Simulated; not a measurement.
# BeY, r2SCAN: a self-consistent calculation at fixed positions

Program: an electronic-structure code (development build), plane waves with its own PAW datasets. The cell is a known structure type with other elements put in, then strained and with its atoms displaced. It was generated, and needn't be a real material.

## Input

Lengths are in Å, energies in eV and positions fractional. Keys for the starting density, mixing and convergence are left out.

```yaml
crystal:
  lattice:
    - [3.230239, 0.031128, -0.000168]
    - [0.031128, 3.243706, 0.005142]
    - [-0.000168, 0.005142, 3.212172]
  atoms:
    - { symbol: Be, position: [0.912603, 0.028073, 0.023382] }
    - { symbol: "Y", position: [0.582044, 0.557081, 0.5357] }
kpoints:
  mp_grid: { grid: [6, 6, 6], shift: [0.0, 0.5, 0.5] }
magnetization:
  spin_polarized: false
scf:
  occupations: { method: cold, width: 0.0623 }
  lower_state_search: "off"
hamiltonian:
  pseudopotentials: { kind: paw }
  xc: r2scan
basis:
  ecutwfc: 500
```

## Result

- Free energy: -3951.7192 eV per cell, -1975.8596 eV per atom (its zero depends on the PAW datasets)
- Energy extrapolated to zero smearing: -3951.7185 eV per cell
- Valence electrons: 13
- k-points at the start of the run: 108
- Spin: not polarised

Electrons near each atom are the smooth valence density's integral over a sphere (radii in Å: Be 1.31, Y 1.40). The spheres may overlap, only waves up to 11 Å⁻¹ are summed, and the values aren't ionic charges.

| Atom | Electrons |
|---|---|
| Be 1 | 1.99 |
| Y 2 | 9.20 |

Long-wave Fourier components of the smooth valence density, as its integral over the cell times exp(-iG·r), in electrons:

| h k l | d, Å | Re | Im |
|---|---|---|---|
| 0 1 0 | 3.243 | -4.63 | 1.89 |
| 1 0 0 | 3.230 | -4.35 | 3.26 |
| 0 0 1 | 3.212 | -4.81 | 1.16 |
| 1 1 0 | 2.311 | 2.53 | -2.72 |
| 0 1 1 | 2.286 | 3.11 | -1.99 |
| 0 1 -1 | 2.279 | 3.65 | -0.48 |
| 1 0 -1 | 2.278 | 3.57 | -0.91 |
| 1 0 1 | 2.277 | 2.80 | -2.33 |
| 1 -1 0 | 2.267 | 3.64 | -0.44 |
| 1 1 1 | 1.878 | -1.28 | 2.29 |
| 1 1 -1 | 1.874 | -2.12 | 1.51 |
| 1 -1 -1 | 1.854 | -2.53 | -0.23 |
| 1 -1 1 | 1.850 | -2.37 | 0.87 |
| 0 2 0 | 1.622 | 1.20 | -1.07 |

This state isn't known to be the ground state.
